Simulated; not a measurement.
# FeMgF5, a composed functional: a self-consistent calculation at fixed positions

Program: an electronic-structure code (development build), plane waves with its own PAW datasets. The cell is a known structure type with other elements put in, at an estimated volume. It was generated, and needn't be a real material.

## Input

Lengths are in Å, energies in eV and positions fractional. Keys for the starting density, mixing and convergence are left out.

```yaml
crystal:
  lattice:
    - [0.0, 0.0, 3.562801]
    - [3.720089, -3.106209, 1.7814]
    - [3.720089, 3.106209, -1.7814]
  atoms:
    - { symbol: Fe, position: [0.0, 0.0, 0.0] }
    - { symbol: Mg, position: [0.0, 0.5, 0.5] }
    - { symbol: F, position: [0.0, 0.742, 0.742] }
    - { symbol: F, position: [0.0, 0.258, 0.258] }
    - { symbol: F, position: [0.5, 0.5, 0.5] }
    - { symbol: F, position: [0.709, 0.791, 0.209] }
    - { symbol: F, position: [0.291, 0.209, 0.791] }
kpoints:
  mp_grid: { grid: [6, 4, 4], shift: [0.5, 0.5, 0.5] }
magnetization:
  spin_polarized: false
scf:
  occupations: { method: cold, width: 0.2038 }
  lower_state_search: "off"
hamiltonian:
  pseudopotentials: { kind: paw }
  xc: { exchange: { b88: 0.38, pbe: 0.62 }, correlation: pbe }
basis:
  ecutwfc: 420
```

## Result

- Free energy: -10452.9583 eV per cell, -1493.2798 eV per atom (its zero depends on the PAW datasets)
- Energy extrapolated to zero smearing: -10452.9584 eV per cell
- Valence electrons: 61
- k-points at the start of the run: 30
- Spin: not polarised

Electrons near each atom are the smooth valence density's integral over a sphere (radii in Å: Fe 1.40, Mg 1.40, F 0.96). The spheres may overlap, only waves up to 11 Å⁻¹ are summed, and the values aren't ionic charges.

| Atom | Electrons |
|---|---|
| Fe 1 | 15.30 |
| Mg 2 | 12.09 |
| F 3 | 6.71 |
| F 4 | 6.71 |
| F 5 | 6.82 |
| F 6 | 6.68 |
| F 7 | 6.68 |

Long-wave Fourier components of the smooth valence density, as its integral over the cell times exp(-iG·r), in electrons:

| h k l | d, Å | Re | Im |
|---|---|---|---|
| 0 0 1 | 4.769 | 1.21 | 0.00 |
| 0 1 0 | 4.769 | 1.21 | 0.00 |
| 0 1 1 | 3.720 | 26.1 | 0.00 |
| 1 0 -1 | 3.213 | -1.83 | 0.00 |
| 1 1 0 | 3.213 | -1.83 | 0.00 |
| 0 1 -1 | 3.106 | 25.7 | 0.00 |
| 1 0 0 | 3.091 | 21.2 | 0.00 |
| 1 1 -1 | 3.091 | 21.2 | 0.00 |
| 0 0 2 | 2.384 | 3.39 | 0.00 |
| 0 2 0 | 2.384 | 3.39 | 0.00 |
| 1 -1 -1 | 2.377 | -0.35 | 0.00 |
| 1 0 -2 | 2.377 | -0.35 | 0.00 |
| 1 1 1 | 2.377 | -0.35 | 0.00 |
| 1 2 0 | 2.377 | -0.35 | 0.00 |

This state isn't known to be the ground state.
